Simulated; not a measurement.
# Zn2Ga2S4, B3LYP5: a self-consistent calculation at fixed positions

Program: an electronic-structure code (development build), plane waves with its own PAW datasets. The cell is a known structure type with other elements put in, at an estimated volume. It was generated, and needn't be a real material.

## Input

Lengths are in Å, energies in eV and positions fractional. Keys for the starting density, mixing and convergence are left out.

```yaml
crystal:
  lattice:
    - [0.0, 5.690606, 0.0]
    - [5.690606, 0.0, 0.0]
    - [2.845303, 2.845303, -5.090788]
  atoms:
    - { symbol: Zn, position: [0.0, 0.0, 0.0] }
    - { symbol: Zn, position: [0.75, 0.25, 0.5] }
    - { symbol: Ga, position: [0.5, 0.5, 0.0] }
    - { symbol: Ga, position: [0.25, 0.75, 0.5] }
    - { symbol: S, position: [0.375, 0.429, 0.75] }
    - { symbol: S, position: [0.571, 0.125, 0.25] }
    - { symbol: S, position: [0.875, 0.821, 0.75] }
    - { symbol: S, position: [0.179, 0.625, 0.25] }
kpoints:
  mp_grid: { grid: [2, 2, 2], shift: [0, 0, 0] }
magnetization:
  spin_polarized: false
scf:
  occupations: { method: fermi_dirac }
hamiltonian:
  pseudopotentials: { kind: paw }
  xc: b3lyp5
basis:
  ecutwfc: 420
```

## Result

The hybrid ran on the mesh above. Its free energy and density were then corrected to a 4×4×4 mesh, by adding the change that a BLYP run showed between the two meshes.

- Free energy: -17847.1225 eV per cell, -2230.8903 eV per atom (its zero depends on the PAW datasets)
- Valence electrons: 74
- k-points at the start of the run: 4
- Spin: not polarised

Electrons near each atom are the smooth valence density's integral over a sphere (radii in Å: Zn 1.40, Ga 1.40, S 1.32). The spheres may overlap, only waves up to 11 Å⁻¹ are summed, and the values aren't ionic charges.

| Atom | Electrons |
|---|---|
| Zn 1 | 11.03 |
| Zn 2 | 11.03 |
| Ga 3 | 12.58 |
| Ga 4 | 12.58 |
| S 5 | 5.52 |
| S 6 | 5.52 |
| S 7 | 5.52 |
| S 8 | 5.52 |

Long-wave Fourier components of the smooth valence density, as its integral over the cell times exp(-iG·r), in electrons:

| h k l | d, Å | Re | Im |
|---|---|---|---|
| 0 1 0 | 4.967 | -2.83 | 2.83 |
| 0 1 1 | 4.967 | -2.83 | -2.83 |
| 1 0 0 | 4.967 | -2.83 | -2.83 |
| 1 0 1 | 4.967 | -2.83 | 2.83 |
| 1 1 0 | 3.157 | 35.9 | 10.9 |
| 1 1 2 | 3.157 | 35.9 | -10.9 |
| 1 -1 1 | 3.157 | 35.9 | 10.9 |
| 1 -1 -1 | 3.157 | 35.9 | -10.9 |
| 0 1 2 | 2.915 | 0.67 | -0.67 |
| 0 1 -1 | 2.915 | 0.67 | 0.67 |
| 1 0 2 | 2.915 | 0.67 | 0.67 |
| 1 0 -1 | 2.915 | 0.67 | -0.67 |
| 0 2 1 | 2.845 | 25.5 | 0.00 |
| 2 0 1 | 2.845 | 25.5 | 0.00 |

This state isn't known to be the ground state.
